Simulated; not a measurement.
# Cl6K2Mn, revPBE +U: a self-consistent calculation at fixed positions

Program: an electronic-structure code (development build), plane waves with its own PAW datasets. The cell is a slab in vacuum. It was generated, and needn't be a real material.

## Input

Lengths are in Å, energies in eV and positions fractional. Keys for the starting density, mixing and convergence are left out.

```yaml
crystal:
  lattice:
    - [6.844606, 0.0, 0.0]
    - [3.383028, 5.929399, 0.0]
    - [0.0, 0.0, 13.459272]
  atoms:
    - { symbol: Cl, position: [0.818826, 0.268183, 0.06093] }
    - { symbol: Cl, position: [0.267542, 0.834969, 0.054272] }
    - { symbol: Cl, position: [0.440065, 0.974869, 0.256747] }
    - { symbol: Cl, position: [0.972135, 0.463095, 0.265335] }
    - { symbol: Cl, position: [0.457251, 0.451582, 0.263659] }
    - { symbol: Cl, position: [0.779653, 0.798675, 0.04273] }
    - { symbol: K, position: [0.277339, 0.305085, 0.057863] }
    - { symbol: K, position: [0.961343, 0.972246, 0.247765] }
    - { symbol: Mn, position: [0.265499, 0.331493, 0.355231], spin: 4.5 }
kpoints:
  mp_grid: { grid: [3, 3, 1], shift: [0.5, 0.5, 0.0] }
magnetization:
  spin_polarized: true
scf:
  occupations: { method: methfessel_paxton, width: 0.0571 }
hamiltonian:
  pseudopotentials: { kind: paw }
  xc: revpbe
  hubbard:
    projectors: all-electron-ortho-atomic
    sites: [{ species: Mn, l: d, u: 7.31, j: 0.59 }]
basis:
  ecutwfc: 420
```

## Result

- Free energy: -13483.4213 eV per cell, -1498.1579 eV per atom (its zero depends on the PAW datasets)
- Energy extrapolated to zero smearing: -13483.4206 eV per cell
- Valence electrons: 75
- k-points at the start of the run: 5
- Spin: collinear
- Total spin moment of the cell: about 3.0 μB

Electrons near each atom are the smooth valence density's integral over a sphere (radii in Å: Cl 1.28, K 1.40, Mn 1.40). The spheres may overlap, only waves up to 11 Å⁻¹ are summed, and the values aren't ionic charges. The spin moments are the program's own, from other spheres that don't overlap.

| Atom | Electrons | Spin moment, μB |
|---|---|---|
| Cl 1 | 6.02 | -0.55 |
| Cl 2 | 6.00 | -0.57 |
| Cl 3 | 6.18 | -0.09 |
| Cl 4 | 6.33 | -0.01 |
| Cl 5 | 6.27 | -0.02 |
| Cl 6 | 6.00 | -0.56 |
| K 7 | 7.79 | 0.00 |
| K 8 | 7.81 | 0.00 |
| Mn 9 | 14.16 | 4.10 |

Eigenvalues of the Hubbard occupation matrices (spin up; spin down):

- Mn 9 3d: 0.98 0.99 1.00 1.00 1.00; 0.02 0.03 0.04 0.07 0.11

Long-wave Fourier components of the smooth valence density, as the integral over the cell of the density times exp(-iG·r), in electrons:

| h k l | d, Å | Re | Im |
|---|---|---|---|
| 0 0 1 | 13.459 | 17.2 | -50.2 |
| 0 0 2 | 6.730 | -9.40 | -0.66 |
| 1 0 0 | 5.945 | 2.04 | -15.8 |
| 0 1 0 | 5.929 | -3.13 | -14.3 |
| 1 1 0 | 5.911 | -11.4 | 8.00 |
| 1 0 1 | 5.438 | -9.47 | 5.14 |
| 1 0 -1 | 5.438 | 14.8 | 7.45 |
| 0 1 1 | 5.426 | -4.89 | 8.50 |
| 0 1 -1 | 5.426 | 17.6 | 2.44 |
| 1 1 1 | 5.412 | 11.4 | 3.10 |
| 1 1 -1 | 5.412 | -1.30 | -11.9 |
| 0 0 3 | 4.486 | 26.2 | -1.51 |
| 1 0 2 | 4.455 | 9.98 | 0.30 |
| 1 0 -2 | 4.455 | -10.4 | 5.52 |

This state isn't known to be the ground state.
